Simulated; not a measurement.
# B4Fe4, r2SCAN: a self-consistent calculation at fixed positions

Program: an electronic-structure code (development build), plane waves with its own PAW datasets. The cell is a known structure type with other elements put in, then strained and with its atoms displaced. It was generated, and needn't be a real material.

## Input

Lengths are in Å, energies in eV and positions fractional. Keys for the starting density, mixing and convergence are left out.

```yaml
crystal:
  lattice:
    - [5.396135, -0.029798, -0.000714]
    - [-0.015955, 2.890875, 0.019435]
    - [-0.000532, 0.02706, 3.967246]
  atoms:
    - { symbol: B, position: [0.035146, 0.238697, 0.597448] }
    - { symbol: B, position: [0.45768, 0.757576, 0.118217] }
    - { symbol: B, position: [0.532511, 0.22577, 0.890786] }
    - { symbol: B, position: [0.971043, 0.757462, 0.375324] }
    - { symbol: Fe, position: [0.177213, 0.223697, 0.135752] }
    - { symbol: Fe, position: [0.326413, 0.771608, 0.610103] }
    - { symbol: Fe, position: [0.678107, 0.243732, 0.397489] }
    - { symbol: Fe, position: [0.820328, 0.736732, 0.890898] }
kpoints:
  mp_grid: { grid: [4, 6, 5], shift: [0.5, 0.0, 0.5] }
magnetization:
  spin_polarized: false
scf:
  occupations: { method: gaussian, width: 0.0712 }
  lower_state_search: "off"
hamiltonian:
  pseudopotentials: { kind: paw }
  xc: r2scan
basis:
  ecutwfc: 500
```

## Result

- Free energy: -18569.5835 eV per cell, -2321.1979 eV per atom (its zero depends on the PAW datasets)
- Energy extrapolated to zero smearing: -18569.5669 eV per cell
- Valence electrons: 76
- k-points at the start of the run: 60
- Spin: not polarised

Electrons near each atom are the smooth valence density's integral over a sphere (radii in Å: B 1.15, Fe 1.40). The spheres may overlap, only waves up to 11 Å⁻¹ are summed, and the values aren't ionic charges.

| Atom | Electrons |
|---|---|
| B 1 | 3.59 |
| B 2 | 3.57 |
| B 3 | 3.55 |
| B 4 | 3.64 |
| Fe 5 | 16.88 |
| Fe 6 | 16.76 |
| Fe 7 | 16.70 |
| Fe 8 | 16.63 |

Long-wave Fourier components of the smooth valence density, as the integral over the cell of the density times exp(-iG·r), in electrons:

| h k l | d, Å | Re | Im |
|---|---|---|---|
| 1 0 0 | 5.396 | -0.38 | 0.04 |
| 0 0 1 | 3.967 | -1.85 | -1.44 |
| 1 0 -1 | 3.196 | 13.0 | 2.21 |
| 1 0 1 | 3.196 | 9.46 | -0.41 |
| 0 1 0 | 2.890 | 3.39 | 0.04 |
| 2 0 0 | 2.698 | -22.0 | 0.19 |
| 1 -1 0 | 2.560 | -0.54 | -2.89 |
| 1 1 0 | 2.536 | -0.55 | -3.49 |
| 0 1 1 | 2.351 | -23.9 | 0.58 |
| 0 1 -1 | 2.321 | 22.0 | 2.66 |
| 2 0 -1 | 2.231 | 18.8 | 0.34 |
| 2 0 1 | 2.231 | -18.1 | 1.30 |
| 1 -1 -1 | 2.163 | 23.5 | 0.70 |
| 1 1 1 | 2.148 | -23.1 | -0.24 |

This state isn't known to be the ground state. Spin polarisation was switched off, and a magnetic state may lie much lower.
